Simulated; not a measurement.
# AlC6O6, r2SCAN: a self-consistent calculation at fixed positions

Program: an electronic-structure code (development build), plane waves with its own PAW datasets. The system is an isolated atom, molecule or cluster in a periodic box.

## Input

Lengths are in Å, energies in eV and positions fractional. Keys for the starting density, mixing and convergence are left out.

```yaml
crystal:
  lattice:
    - [14.833745, 0.0, 0.0]
    - [0.0, 14.83329, 0.0]
    - [0.0, 0.0, 14.281956]
  atoms:
    - { symbol: Al, position: [0.497998837, 0.501271962, 0.499229995] }
    - { symbol: C, position: [0.451806601, 0.561240662, 0.39479149] }
    - { symbol: O, position: [0.423134544, 0.598281905, 0.33224837] }
    - { symbol: C, position: [0.537970513, 0.614237031, 0.548321498] }
    - { symbol: O, position: [0.562022018, 0.680100854, 0.57871637] }
    - { symbol: C, position: [0.544821948, 0.440597234, 0.604609652] }
    - { symbol: O, position: [0.574372736, 0.405592534, 0.66775163] }
    - { symbol: C, position: [0.455772599, 0.389012084, 0.450065965] }
    - { symbol: O, position: [0.430824833, 0.319899146, 0.420037158] }
    - { symbol: C, position: [0.608909321, 0.487310465, 0.435589803] }
    - { symbol: O, position: [0.680110682, 0.480172514, 0.397963706] }
    - { symbol: C, position: [0.385887638, 0.520613973, 0.563174863] }
    - { symbol: O, position: [0.319889318, 0.525562987, 0.601656869] }
kpoints:
  mp_grid: { grid: [1, 1, 1], shift: [0.0, 0.0, 0.0] }
magnetization:
  spin_polarized: false
scf:
  occupations: { method: fermi_dirac }
  lower_state_search: "off"
hamiltonian:
  pseudopotentials: { kind: paw }
  xc: r2scan
basis:
  ecutwfc: 500
```

## Result

- Free energy: -5449.3220 eV per cell, -419.1786 eV per atom (its zero depends on the PAW datasets)
- Energy extrapolated to zero smearing: -5449.1150 eV per cell
- Valence electrons: 63
- k-points at the start of the run: 1
- Spin: not polarised

Electrons near each atom are the smooth valence density's integral over a sphere (radii in Å: Al 1.40, C 1.06, O 0.95). The spheres may overlap, only waves up to 11 Å⁻¹ are summed, and the values aren't ionic charges.

| Atom | Electrons |
|---|---|
| Al 1 | 4.24 |
| C 2 | 4.98 |
| O 3 | 6.03 |
| C 4 | 4.98 |
| O 5 | 6.03 |
| C 6 | 4.99 |
| O 7 | 6.03 |
| C 8 | 4.75 |
| O 9 | 5.95 |
| C 10 | 4.67 |
| O 11 | 5.91 |
| C 12 | 4.99 |
| O 13 | 6.04 |

Long-wave Fourier components of the smooth valence density, as its integral over the cell times exp(-iG·r), in electrons:

| h k l | d, Å | Re | Im |
|---|---|---|---|
| 1 0 0 | 14.834 | -50.1 | -0.65 |
| 0 1 0 | 14.833 | -50.1 | 0.61 |
| 0 0 1 | 14.282 | -49.1 | -0.19 |
| 1 1 0 | 10.489 | 38.9 | -0.14 |
| 1 -1 0 | 10.489 | 38.2 | 0.87 |
| 1 0 1 | 10.288 | 38.4 | 0.61 |
| 1 0 -1 | 10.288 | 39.6 | 0.48 |
| 0 1 1 | 10.288 | 38.5 | -0.40 |
| 0 1 -1 | 10.288 | 39.2 | -0.60 |
| 1 1 1 | 8.454 | -30.4 | 0.28 |
| 1 1 -1 | 8.454 | -27.0 | -0.07 |
| 1 -1 1 | 8.454 | -32.6 | -0.97 |
| 1 -1 -1 | 8.454 | -29.2 | -0.54 |
| 2 0 0 | 7.417 | 22.7 | 0.91 |

This state isn't known to be the ground state.
